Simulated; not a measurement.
# F2Se2Cu2Si4Os4, r2SCAN: a self-consistent calculation at fixed positions

Program: an electronic-structure code (development build), plane waves with its own PAW datasets. The cell is a stack of two films. It was generated, and needn't be a real material.

## Input

Lengths are in Å, energies in eV and positions fractional. Keys for the starting density, mixing and convergence are left out.

```yaml
crystal:
  lattice:
    - [5.122835, -0.050291, 0.018619]
    - [-0.04423, 4.606845, -0.072324]
    - [0.036297, -0.160309, 10.229907]
  atoms:
    - { symbol: F, position: [0.005597, 0.515627, 0.073] }
    - { symbol: F, position: [0.533739, 0.631641, 0.390337] }
    - { symbol: Se, position: [0.010945, 0.832418, 0.316364] }
    - { symbol: Se, position: [0.499505, 0.390239, 0.138093] }
    - { symbol: Cu, position: [0.268243, 0.084405, 0.209744] }
    - { symbol: Cu, position: [0.767228, 0.085581, 0.2062] }
    - { symbol: Si, position: [0.651256, 0.238875, 0.765594] }
    - { symbol: Si, position: [0.149968, 0.933872, 0.679136] }
    - { symbol: Si, position: [0.97702, 0.425035, 0.535477] }
    - { symbol: Si, position: [0.460585, 0.784209, 0.889193] }
    - { symbol: Os, position: [0.978102, 0.9591, 0.897256] }
    - { symbol: Os, position: [0.43336, 0.227175, 0.564646] }
    - { symbol: Os, position: [0.688136, 0.707413, 0.671671] }
    - { symbol: Os, position: [0.193611, 0.46298, 0.777721] }
kpoints:
  mp_grid: { grid: [4, 4, 2], shift: [0.0, 0.0, 0.0] }
magnetization:
  spin_polarized: false
scf:
  occupations: { method: cold, width: 0.13 }
  lower_state_search: "off"
hamiltonian:
  pseudopotentials: { kind: paw }
  xc: r2scan
basis:
  ecutwfc: 500
```

## Result

- Free energy: -73974.1019 eV per cell, -5283.8644 eV per atom (its zero depends on the PAW datasets)
- Energy extrapolated to zero smearing: -73974.1023 eV per cell
- Valence electrons: 164
- k-points at the start of the run: 20
- Spin: not polarised

Electrons near each atom are the smooth valence density's integral over a sphere (radii in Å: F 0.96, Se 1.40, Cu 1.40, Si 1.40, Os 1.40). The spheres may overlap, only waves up to 11 Å⁻¹ are summed, and the values aren't ionic charges.

| Atom | Electrons |
|---|---|
| F 1 | 6.61 |
| F 2 | 6.60 |
| Se 3 | 15.41 |
| Se 4 | 15.43 |
| Cu 5 | 19.32 |
| Cu 6 | 19.01 |
| Si 7 | 3.85 |
| Si 8 | 3.98 |
| Si 9 | 3.22 |
| Si 10 | 3.54 |
| Os 11 | 14.67 |
| Os 12 | 14.89 |
| Os 13 | 15.00 |
| Os 14 | 15.04 |

Long-wave Fourier components of the smooth valence density, as its integral over the cell times exp(-iG·r), in electrons:

| h k l | d, Å | Re | Im |
|---|---|---|---|
| 0 0 1 | 10.226 | 5.95 | -15.7 |
| 1 0 0 | 5.122 | 0.62 | -3.79 |
| 0 0 2 | 5.113 | -44.3 | -22.8 |
| 0 1 0 | 4.604 | 13.5 | -8.66 |
| 1 0 1 | 4.592 | 17.2 | -0.58 |
| 1 0 -1 | 4.567 | 12.8 | -3.00 |
| 0 1 -1 | 4.248 | 17.5 | 16.7 |
| 0 1 1 | 4.150 | -8.94 | -33.0 |
| 1 0 2 | 3.631 | -0.94 | 31.3 |
| 1 0 -2 | 3.607 | -13.1 | -27.1 |
| 0 1 -2 | 3.476 | 11.7 | -7.89 |
| 1 -1 0 | 3.458 | 32.2 | -15.3 |
| 0 0 3 | 3.409 | -19.6 | 18.0 |
| 1 1 0 | 3.392 | 4.11 | 25.7 |

This state isn't known to be the ground state.
